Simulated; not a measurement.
# MnRh, HSE06: a self-consistent calculation at fixed positions

Program: an electronic-structure code (development build), plane waves with its own PAW datasets. The system is an isolated atom, molecule or cluster in a periodic box.

## Input

Lengths are in Å, energies in eV and positions fractional. Keys for the starting density, mixing and convergence are left out.

```yaml
crystal:
  lattice:
    - [11.182068, 0.0, 0.0]
    - [0.0, 13.501978, 0.0]
    - [0.0, 0.0, 14.489064]
  atoms:
    - { symbol: Mn, position: [0.499579732, 0.58381991, 0.609741694], spin: 5.0 }
    - { symbol: Rh, position: [0.500420268, 0.41618009, 0.390258306], spin: -3.0 }
kpoints:
  mp_grid: { grid: [1, 1, 1], shift: [0, 0, 0] }
magnetization:
  spin_polarized: true
scf:
  occupations: { method: gaussian, width: 0.0656 }
hamiltonian:
  pseudopotentials: { kind: paw }
  xc: hse06
basis:
  ecutwfc: 420
```

## Result

- Free energy: -10296.0075 eV per cell, -5148.0037 eV per atom (its zero depends on the PAW datasets)
- Energy extrapolated to zero smearing: -10296.0075 eV per cell
- Valence electrons: 32
- k-points at the start of the run: 1
- Spin: collinear
- Total spin moment of the cell: about 2.0 μB

Electrons near each atom are the smooth valence density's integral over a sphere (radii in Å: Mn 1.40, Rh 1.40). The spheres may overlap, only waves up to 11 Å⁻¹ are summed, and the values aren't ionic charges. The spin moments are the program's own, from other spheres that don't overlap.

| Atom | Electrons | Spin moment, μB |
|---|---|---|
| Mn 1 | 13.52 | 4.97 |
| Rh 2 | 15.59 | -2.49 |

Long-wave Fourier components of the smooth valence density, as its integral over the cell times exp(-iG·r), in electrons:

| h k l | d, Å | Re | Im |
|---|---|---|---|
| 0 0 1 | 14.489 | -24.1 | -1.25 |
| 0 1 0 | 13.502 | -26.9 | -0.98 |
| 1 0 0 | 11.182 | -30.8 | 0.01 |
| 0 1 1 | 9.878 | 10.6 | 1.77 |
| 0 1 -1 | 9.878 | 30.1 | -0.31 |
| 1 0 1 | 8.852 | 23.3 | 1.17 |
| 1 0 -1 | 8.852 | 23.2 | -1.18 |
| 1 1 0 | 8.612 | 26.0 | 0.92 |
| 1 -1 0 | 8.612 | 25.9 | -0.93 |
| 1 1 1 | 7.403 | -10.3 | -1.66 |
| 1 1 -1 | 7.403 | -29.0 | 0.29 |
| 1 -1 1 | 7.403 | -29.0 | -0.28 |
| 1 -1 -1 | 7.403 | -10.1 | 1.67 |
| 0 0 2 | 7.245 | 5.60 | 1.73 |

This state isn't known to be the ground state.
